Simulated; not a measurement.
# Ba2Si2AuZn, r2SCAN: a self-consistent calculation at fixed positions

Program: an electronic-structure code (development build), plane waves with its own PAW datasets. The cell is a crystal's, with a point defect. It was generated, and needn't be a real material.

## Input

Lengths are in Å, energies in eV and positions fractional. Keys for the starting density, mixing and convergence are left out.

```yaml
crystal:
  lattice:
    - [2.248001, 3.910985, 0.005802]
    - [-2.28076, 3.929898, 0.032834]
    - [-0.059667, 0.049235, 9.940533]
  atoms:
    - { symbol: Ba, position: [0.987191, 0.004292, 0.008246] }
    - { symbol: Ba, position: [0.002025, 0.006367, 0.507206] }
    - { symbol: Si, position: [0.348882, 0.340885, 0.250003] }
    - { symbol: Si, position: [0.655388, 0.6829, 0.749775] }
    - { symbol: Au, position: [0.331144, 0.329558, 0.748626] }
    - { symbol: Zn, position: [0.679208, 0.669103, 0.244046] }
kpoints:
  mp_grid: { grid: [5, 5, 2], shift: [0.5, 0.0, 0.5] }
magnetization:
  spin_polarized: false
scf:
  occupations: { method: fermi_dirac }
  lower_state_search: "off"
hamiltonian:
  pseudopotentials: { kind: paw }
  xc: r2scan
basis:
  ecutwfc: 500
```

## Result

- Free energy: -29699.3914 eV per cell, -4949.8986 eV per atom (its zero depends on the PAW datasets)
- Energy extrapolated to zero smearing: -29699.3444 eV per cell
- Valence electrons: 59
- k-points at the start of the run: 25
- Spin: not polarised

Electrons near each atom are the smooth valence density's integral over a sphere (radii in Å: Ba 1.40, Si 1.40, Au 1.40, Zn 1.40). The spheres may overlap, only waves up to 11 Å⁻¹ are summed, and the values aren't ionic charges.

| Atom | Electrons |
|---|---|
| Ba 1 | 7.33 |
| Ba 2 | 7.35 |
| Si 3 | 3.13 |
| Si 4 | 3.15 |
| Au 5 | 17.88 |
| Zn 6 | 11.18 |

Long-wave Fourier components of the smooth valence density, as its integral over the cell times exp(-iG·r), in electrons:

| h k l | d, Å | Re | Im |
|---|---|---|---|
| 0 0 1 | 9.940 | 0.27 | 6.52 |
| 0 0 2 | 4.970 | -18.8 | -2.31 |
| 0 1 0 | 3.935 | -3.21 | -4.38 |
| 1 1 0 | 3.920 | -4.76 | 4.45 |
| 1 0 0 | 3.907 | -3.21 | -3.42 |
| 0 1 1 | 3.678 | 16.9 | -1.29 |
| 1 1 1 | 3.659 | -16.1 | -2.03 |
| 1 0 -1 | 3.643 | -17.5 | 3.45 |
| 0 1 -1 | 3.640 | -17.1 | 2.21 |
| 1 1 -1 | 3.635 | 15.8 | 2.21 |
| 1 0 1 | 3.630 | 17.3 | -1.74 |
| 0 0 3 | 3.313 | -0.68 | -3.83 |
| 0 1 2 | 3.108 | 18.6 | 2.52 |
| 1 1 2 | 3.093 | 19.2 | -3.51 |

This state isn't known to be the ground state.
